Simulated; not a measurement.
# InPd2Er, PBE: a self-consistent calculation at fixed positions

Program: an electronic-structure code (development build), plane waves with its own PAW datasets. The cell is strained, with displaced atoms. It was generated, and needn't be a real material.

## Input

Lengths are in Å, energies in eV and positions fractional. Keys for the starting density, mixing and convergence are left out.

```yaml
crystal:
  lattice:
    - [0.023251, 3.412374, 3.361653]
    - [3.415863, -0.014187, 3.39909]
    - [3.458268, 3.492217, -0.056592]
  atoms:
    - { symbol: In, position: [0.001835, 0.028647, 0.016087] }
    - { symbol: Pd, position: [0.264531, 0.229684, 0.283971] }
    - { symbol: Pd, position: [0.719916, 0.752423, 0.759508] }
    - { symbol: Er, position: [0.403917, 0.589586, 0.53304] }
kpoints:
  mp_grid: { grid: [5, 5, 5], shift: [0.5, 0.0, 0.5] }
magnetization:
  spin_polarized: false
scf:
  occupations: { method: fermi_dirac }
  lower_state_search: "off"
hamiltonian:
  pseudopotentials: { kind: paw }
  xc: pbe
basis:
  ecutwfc: 420
```

## Result

- Free energy: -31631.8906 eV per cell, -7907.9727 eV per atom (its zero depends on the PAW datasets)
- Energy extrapolated to zero smearing: -31631.5843 eV per cell
- Valence electrons: 71
- k-points at the start of the run: 63
- Spin: not polarised

Electrons near each atom are the smooth valence density's integral over a sphere (radii in Å: In 1.40, Pd 1.40, Er 1.40). The spheres may overlap, only waves up to 11 Å⁻¹ are summed, and the values aren't ionic charges.

| Atom | Electrons |
|---|---|
| In 1 | 11.50 |
| Pd 2 | 17.29 |
| Pd 3 | 17.28 |
| Er 4 | 20.16 |

Long-wave Fourier components of the smooth valence density, as its integral over the cell times exp(-iG·r), in electrons:

| h k l | d, Å | Re | Im |
|---|---|---|---|
| 0 0 1 | 4.030 | -9.51 | 2.87 |
| 0 1 0 | 3.965 | -3.18 | 7.49 |
| 1 1 1 | 3.943 | -3.76 | 0.01 |
| 1 0 0 | 3.908 | -8.51 | -9.84 |
| 1 0 1 | 3.458 | -2.13 | 7.38 |
| 0 1 1 | 3.425 | -6.23 | -11.3 |
| 1 1 0 | 3.408 | -1.50 | -3.66 |
| 0 1 -1 | 2.461 | 36.7 | -1.17 |
| 1 1 2 | 2.457 | 35.9 | -10.1 |
| 1 0 -1 | 2.422 | 33.2 | 13.0 |
| 1 -1 0 | 2.411 | 29.2 | 12.2 |
| 1 2 1 | 2.409 | 33.4 | -10.5 |
| 2 1 1 | 2.395 | 34.8 | 3.72 |
| 1 0 2 | 2.109 | -1.18 | -4.19 |

This state isn't known to be the ground state.
